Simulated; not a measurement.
# SiC2H4, r2SCAN: a self-consistent calculation at fixed positions

Program: an electronic-structure code (development build), plane waves with its own PAW datasets. The system is an isolated atom, molecule or cluster in a periodic box.

## Input

Lengths are in Å, energies in eV and positions fractional. Keys for the starting density, mixing and convergence are left out.

```yaml
crystal:
  lattice:
    - [11.096308, 0.0, 0.0]
    - [0.0, 10.976464, 0.0]
    - [0.0, 0.0, 12.599847]
  atoms:
    - { symbol: Si, position: [0.477726144, 0.473251015, 0.600188696] }
    - { symbol: C, position: [0.551084634, 0.540399122, 0.480194192] }
    - { symbol: C, position: [0.588504295, 0.586550848, 0.39946738] }
    - { symbol: H, position: [0.560420056, 0.3738609, 0.638770521] }
    - { symbol: H, position: [0.459915903, 0.569113088, 0.674307905] }
    - { symbol: H, position: [0.369823063, 0.412849118, 0.578245251] }
    - { symbol: H, position: [0.630176937, 0.6261391, 0.325692095] }
kpoints:
  mp_grid: { grid: [1, 1, 1], shift: [0.0, 0.0, 0.0] }
magnetization:
  spin_polarized: false
scf:
  occupations: { method: fermi_dirac }
  lower_state_search: "off"
hamiltonian:
  pseudopotentials: { kind: paw }
  xc: r2scan
basis:
  ecutwfc: 500
```

## Result

- Free energy: -1203.6619 eV per cell, -171.9517 eV per atom (its zero depends on the PAW datasets)
- Energy extrapolated to zero smearing: -1203.6619 eV per cell
- Valence electrons: 16
- k-points at the start of the run: 1
- Spin: not polarised

Electrons near each atom are the smooth valence density's integral over a sphere (radii in Å: Si 1.40, C 1.06, H 0.66). The spheres may overlap, only waves up to 11 Å⁻¹ are summed, and the values aren't ionic charges.

| Atom | Electrons |
|---|---|
| Si 1 | 4.23 |
| C 2 | 4.41 |
| C 3 | 4.42 |
| H 4 | 0.72 |
| H 5 | 0.77 |
| H 6 | 0.78 |
| H 7 | 0.78 |

Long-wave Fourier components of the smooth valence density, as its integral over the cell times exp(-iG·r), in electrons:

| h k l | d, Å | Re | Im |
|---|---|---|---|
| 0 0 1 | 12.600 | -12.4 | 0.63 |
| 1 0 0 | 11.096 | -13.7 | 2.85 |
| 0 1 0 | 10.976 | -13.6 | 2.21 |
| 1 0 1 | 8.327 | 13.0 | -3.12 |
| 1 0 -1 | 8.327 | 8.30 | -1.38 |
| 0 1 1 | 8.276 | 13.2 | -2.34 |
| 0 1 -1 | 8.276 | 8.21 | -1.01 |
| 1 1 0 | 7.804 | 9.91 | -4.11 |
| 1 -1 0 | 7.804 | 13.5 | -0.45 |
| 1 1 1 | 6.634 | -11.7 | 5.14 |
| 1 1 -1 | 6.634 | -3.83 | 1.43 |
| 1 -1 1 | 6.634 | -10.7 | 0.22 |
| 1 -1 -1 | 6.634 | -10.7 | 0.63 |
| 0 0 2 | 6.300 | 4.86 | -0.19 |

This state isn't known to be the ground state.
